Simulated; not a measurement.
# Ag3Zr3Ge3, r2SCAN: a self-consistent calculation at fixed positions

Program: an electronic-structure code (development build), plane waves with its own PAW datasets. The cell is a known structure type with other elements put in, at an estimated volume. It was generated, and needn't be a real material.

## Input

Lengths are in Å, energies in eV and positions fractional. Keys for the starting density, mixing and convergence are left out.

```yaml
crystal:
  lattice:
    - [7.267616, 0.0, 0.0]
    - [-3.633808, 6.293944, 0.0]
    - [0.0, 0.0, 3.634801]
  atoms:
    - { symbol: Ag, position: [0.0, 0.0, 0.5] }
    - { symbol: Zr, position: [0.602, 0.0, 0.5] }
    - { symbol: Zr, position: [0.398, 0.398, 0.5] }
    - { symbol: Zr, position: [0.0, 0.602, 0.5] }
    - { symbol: Ge, position: [0.265, 0.0, 0.0] }
    - { symbol: Ge, position: [0.735, 0.735, 0.0] }
    - { symbol: Ge, position: [0.0, 0.265, 0.0] }
    - { symbol: Ag, position: [0.3333, 0.6667, 0.0] }
    - { symbol: Ag, position: [0.6667, 0.3333, 0.0] }
kpoints:
  mp_grid: { grid: [3, 3, 5], shift: [0.0, 0.0, 0.0] }
magnetization:
  spin_polarized: false
scf:
  occupations: { method: fermi_dirac }
  lower_state_search: "off"
hamiltonian:
  pseudopotentials: { kind: paw }
  xc: r2scan
basis:
  ecutwfc: 500
```

## Result

- Free energy: -48306.4510 eV per cell, -5367.3834 eV per atom (its zero depends on the PAW datasets)
- Energy extrapolated to zero smearing: -48306.3634 eV per cell
- Valence electrons: 135
- k-points at the start of the run: 12
- Spin: not polarised

Electrons near each atom are the smooth valence density's integral over a sphere (radii in Å: Ag 1.40, Zr 1.40, Ge 1.40). The spheres may overlap, only waves up to 11 Å⁻¹ are summed, and the values aren't ionic charges.

| Atom | Electrons |
|---|---|
| Ag 1 | 18.47 |
| Zr 2 | 9.94 |
| Zr 3 | 9.94 |
| Zr 4 | 9.94 |
| Ge 5 | 13.03 |
| Ge 6 | 13.03 |
| Ge 7 | 13.03 |
| Ag 8 | 18.42 |
| Ag 9 | 18.42 |

Long-wave Fourier components of the smooth valence density, as its integral over the cell times exp(-iG·r), in electrons:

| h k l | d, Å | Re | Im |
|---|---|---|---|
| 1 0 0 | 6.294 | 4.24 | 0.00 |
| 0 1 0 | 6.294 | 4.24 | 0.00 |
| 1 -1 0 | 6.294 | 4.22 | 0.00 |
| 0 0 1 | 3.635 | 24.9 | 0.00 |
| 1 1 0 | 3.634 | 20.8 | -7.93 |
| 2 -1 0 | 3.634 | 20.8 | 7.93 |
| 1 -2 0 | 3.634 | 20.8 | -7.93 |
| 1 0 1 | 3.148 | -14.2 | 0.00 |
| 1 0 -1 | 3.148 | -14.2 | 0.00 |
| 0 1 1 | 3.148 | -14.2 | 0.00 |
| 0 1 -1 | 3.148 | -14.2 | 0.00 |
| 1 -1 1 | 3.148 | -14.3 | 0.00 |
| 1 -1 -1 | 3.148 | -14.3 | 0.00 |
| 2 0 0 | 3.147 | 0.05 | 0.00 |

This state isn't known to be the ground state.
